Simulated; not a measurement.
# S8Lu4Cd2, a composed functional: a self-consistent calculation at fixed positions

Program: an electronic-structure code (development build), plane waves with its own PAW datasets. The cell is strained, with displaced atoms. It was generated, and needn't be a real material.

## Input

Lengths are in Å, energies in eV and positions fractional. Keys for the starting density, mixing and convergence are left out.

```yaml
crystal:
  lattice:
    - [-0.055992, 5.324279, 5.455005]
    - [5.289348, 0.019256, 5.379757]
    - [5.343517, 5.3032, -0.034913]
  atoms:
    - { symbol: S, position: [0.404193, 0.356573, 0.369055] }
    - { symbol: S, position: [0.359412, 0.884316, 0.878194] }
    - { symbol: S, position: [0.397448, 0.368427, 0.853696] }
    - { symbol: S, position: [0.909761, 0.356956, 0.881246] }
    - { symbol: S, position: [0.863566, 0.345477, 0.377984] }
    - { symbol: S, position: [0.888683, 0.864682, 0.889599] }
    - { symbol: S, position: [0.390247, 0.869816, 0.347545] }
    - { symbol: S, position: [0.879105, 0.864753, 0.388341] }
    - { symbol: Lu, position: [0.621525, 0.625702, 0.665108] }
    - { symbol: Lu, position: [0.139433, 0.643908, 0.613145] }
    - { symbol: Lu, position: [0.595942, 0.646407, 0.130398] }
    - { symbol: Lu, position: [0.618323, 0.125002, 0.625734] }
    - { symbol: Cd, position: [0.009574, 0.968929, 0.983633] }
    - { symbol: Cd, position: [0.225431, 0.242686, 0.282861] }
kpoints:
  mp_grid: { grid: [3, 3, 3], shift: [0.5, 0.0, 0.5] }
magnetization:
  spin_polarized: false
scf:
  occupations: { method: fermi_dirac }
  lower_state_search: "off"
hamiltonian:
  pseudopotentials: { kind: paw }
  xc:
    exchange: { pbe: { weight: 1.0, kappa: 0.874, mu: 0.194 } }
    correlation: lyp
basis:
  ecutwfc: 420
```

## Result

- Free energy: -82421.2536 eV per cell, -5887.2324 eV per atom (its zero depends on the PAW datasets)
- Energy extrapolated to zero smearing: -82421.2534 eV per cell
- Valence electrons: 188
- k-points at the start of the run: 14
- Spin: not polarised

Electrons near each atom are the smooth valence density's integral over a sphere (radii in Å: S 1.32, Lu 1.40, Cd 1.40). The spheres may overlap, only waves up to 11 Å⁻¹ are summed, and the values aren't ionic charges.

| Atom | Electrons |
|---|---|
| S 1 | 5.56 |
| S 2 | 5.69 |
| S 3 | 5.51 |
| S 4 | 5.43 |
| S 5 | 5.54 |
| S 6 | 5.95 |
| S 7 | 5.65 |
| S 8 | 5.50 |
| Lu 9 | 22.88 |
| Lu 10 | 22.92 |
| Lu 11 | 23.03 |
| Lu 12 | 23.05 |
| Cd 13 | 19.50 |
| Cd 14 | 19.02 |

Long-wave Fourier components of the smooth valence density, as its integral over the cell times exp(-iG·r), in electrons:

| h k l | d, Å | Re | Im |
|---|---|---|---|
| 1 0 0 | 6.247 | -16.2 | 7.70 |
| 0 0 1 | 6.215 | -14.2 | 17.3 |
| 1 1 1 | 6.162 | -13.6 | -13.9 |
| 0 1 0 | 6.133 | -7.65 | 19.7 |
| 1 1 0 | 5.434 | 6.53 | -1.36 |
| 0 1 1 | 5.344 | -2.20 | 8.26 |
| 1 0 1 | 5.304 | -4.53 | 1.72 |
| 1 0 -1 | 3.849 | 29.3 | 5.64 |
| 2 1 1 | 3.810 | 30.7 | 16.8 |
| 0 1 -1 | 3.781 | 28.9 | 9.36 |
| 1 2 1 | 3.772 | 28.5 | 4.89 |
| 1 -1 0 | 3.765 | 28.8 | 1.88 |
| 1 1 2 | 3.764 | 31.1 | 12.5 |
| 2 1 0 | 3.290 | 34.1 | 37.2 |

This state isn't known to be the ground state.
